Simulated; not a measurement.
# Se6KRb2Bi, HSE06: a self-consistent calculation at fixed positions

Program: an electronic-structure code (development build), plane waves with its own PAW datasets. The cell is a known structure type with other elements put in, then strained and with its atoms displaced. It was generated, and needn't be a real material.

## Input

Lengths are in Å, energies in eV and positions fractional. Keys for the starting density, mixing and convergence are left out.

```yaml
crystal:
  lattice:
    - [-0.007779, 5.364079, 5.364196]
    - [5.34058, -0.012872, 5.369289]
    - [5.346351, 5.374943, -0.018643]
  atoms:
    - { symbol: Se, position: [0.78109, 0.228479, 0.220297] }
    - { symbol: Se, position: [0.230405, 0.752847, 0.244792] }
    - { symbol: Se, position: [0.227575, 0.756285, 0.779051] }
    - { symbol: Se, position: [0.761414, 0.241157, 0.76732] }
    - { symbol: Se, position: [0.226283, 0.236254, 0.764016] }
    - { symbol: Se, position: [0.772571, 0.754487, 0.250533] }
    - { symbol: K, position: [0.499499, 0.495185, 0.49293] }
    - { symbol: Rb, position: [0.255809, 0.244289, 0.245915] }
    - { symbol: Rb, position: [0.74227, 0.741267, 0.758451] }
    - { symbol: Bi, position: [0.029639, 0.97368, 0.99662] }
kpoints:
  mp_grid: { grid: [2, 2, 2], shift: [0, 0, 0] }
magnetization:
  spin_polarized: false
scf:
  occupations: { method: fermi_dirac }
hamiltonian:
  pseudopotentials: { kind: paw }
  xc: hse06
basis:
  ecutwfc: 420
```

## Result

The hybrid ran on the mesh above. Its free energy and density were then corrected to a 3×3×3 mesh, by adding the change that a PBE run showed between the two meshes.

- Free energy: -53301.0896 eV per cell, -5330.1090 eV per atom (its zero depends on the PAW datasets)
- Valence electrons: 138
- k-points at the start of the run: 8
- Spin: not polarised

Electrons near each atom are the smooth valence density's integral over a sphere (radii in Å: Se 1.40, K 1.40, Rb 1.40, Bi 1.40). The spheres may overlap, only waves up to 11 Å⁻¹ are summed, and the values aren't ionic charges.

| Atom | Electrons |
|---|---|
| Se 1 | 14.87 |
| Se 2 | 15.05 |
| Se 3 | 15.11 |
| Se 4 | 14.84 |
| Se 5 | 14.97 |
| Se 6 | 14.91 |
| K 7 | 8.01 |
| Rb 8 | 7.47 |
| Rb 9 | 7.47 |
| Bi 10 | 13.26 |

Long-wave Fourier components of the smooth valence density, as its integral over the cell times exp(-iG·r), in electrons:

| h k l | d, Å | Re | Im |
|---|---|---|---|
| 0 0 1 | 6.210 | 14.1 | -0.19 |
| 0 1 0 | 6.201 | 9.83 | 2.05 |
| 1 0 0 | 6.194 | 15.9 | -2.42 |
| 1 1 1 | 6.181 | 16.5 | -0.53 |
| 1 1 0 | 5.376 | 34.0 | 0.23 |
| 1 0 1 | 5.376 | 33.5 | -3.04 |
| 0 1 1 | 5.347 | 34.3 | -0.05 |
| 0 1 -1 | 3.810 | 1.57 | -0.19 |
| 1 0 -1 | 3.796 | 3.16 | -1.00 |
| 2 1 1 | 3.793 | 2.99 | -1.51 |
| 1 -1 0 | 3.792 | 1.84 | -2.93 |
| 1 1 2 | 3.791 | 2.69 | -0.05 |
| 1 2 1 | 3.787 | 2.20 | 1.65 |
| 1 1 -1 | 3.246 | 2.91 | -0.61 |

This state isn't known to be the ground state.
